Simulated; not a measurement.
# Rb2PbCl6, PBE: a self-consistent calculation at fixed positions

Program: an electronic-structure code (development build), plane waves with its own PAW datasets. The cell is strained, with displaced atoms. It was generated, and needn't be a real material.

## Input

Lengths are in Å, energies in eV and positions fractional. Keys for the starting density, mixing and convergence are left out.

```yaml
crystal:
  lattice:
    - [-0.232043, 5.128138, 4.995688]
    - [5.119182, -0.03081, 4.794455]
    - [5.222312, 5.030036, -0.13394]
  atoms:
    - { symbol: Rb, position: [0.231998, 0.267916, 0.254154] }
    - { symbol: Rb, position: [0.7602, 0.755756, 0.719243] }
    - { symbol: Pb, position: [0.987688, 0.988817, 0.984463] }
    - { symbol: Cl, position: [0.764541, 0.22406, 0.243409] }
    - { symbol: Cl, position: [0.274666, 0.761807, 0.200476] }
    - { symbol: Cl, position: [0.240123, 0.814423, 0.726969] }
    - { symbol: Cl, position: [0.73297, 0.232064, 0.782486] }
    - { symbol: Cl, position: [0.25281, 0.248892, 0.752314] }
    - { symbol: Cl, position: [0.74882, 0.752179, 0.227355] }
kpoints:
  mp_grid: { grid: [3, 3, 3], shift: [0.5, 0.5, 0.5] }
magnetization:
  spin_polarized: false
scf:
  occupations: { method: gaussian, width: 0.033 }
  lower_state_search: "off"
hamiltonian:
  pseudopotentials: { kind: paw }
  xc: pbe
basis:
  ecutwfc: 420
```

## Result

- Free energy: -24928.8369 eV per cell, -2769.8708 eV per atom (its zero depends on the PAW datasets)
- Energy extrapolated to zero smearing: -24928.8369 eV per cell
- Valence electrons: 74
- k-points at the start of the run: 14
- Spin: not polarised

Electrons near each atom are the smooth valence density's integral over a sphere (radii in Å: Rb 1.40, Pb 1.40, Cl 1.28). The spheres may overlap, only waves up to 11 Å⁻¹ are summed, and the values aren't ionic charges.

| Atom | Electrons |
|---|---|
| Rb 1 | 7.44 |
| Rb 2 | 7.43 |
| Pb 3 | 12.19 |
| Cl 4 | 6.19 |
| Cl 5 | 6.19 |
| Cl 6 | 6.28 |
| Cl 7 | 6.27 |
| Cl 8 | 6.19 |
| Cl 9 | 6.25 |

Long-wave Fourier components of the smooth valence density, as the integral over the cell of the density times exp(-iG·r), in electrons:

| h k l | d, Å | Re | Im |
|---|---|---|---|
| 1 0 0 | 6.101 | 12.0 | 0.85 |
| 0 0 1 | 5.950 | 13.2 | 1.11 |
| 0 1 0 | 5.789 | 15.2 | 0.35 |
| 1 1 1 | 5.749 | 13.0 | 2.43 |
| 0 1 1 | 5.277 | 9.00 | 3.50 |
| 1 0 1 | 5.093 | 8.61 | 1.64 |
| 1 1 0 | 4.954 | 7.97 | 0.81 |
| 1 0 -1 | 3.735 | 9.41 | 0.17 |
| 1 -1 0 | 3.710 | 10.7 | 0.60 |
| 1 1 2 | 3.621 | 9.68 | 3.83 |
| 2 1 1 | 3.573 | 9.48 | 2.23 |
| 0 1 -1 | 3.530 | 9.72 | -2.64 |
| 1 2 1 | 3.500 | 10.3 | 3.64 |
| 1 -1 -1 | 3.239 | 1.60 | -0.61 |

This state isn't known to be the ground state.
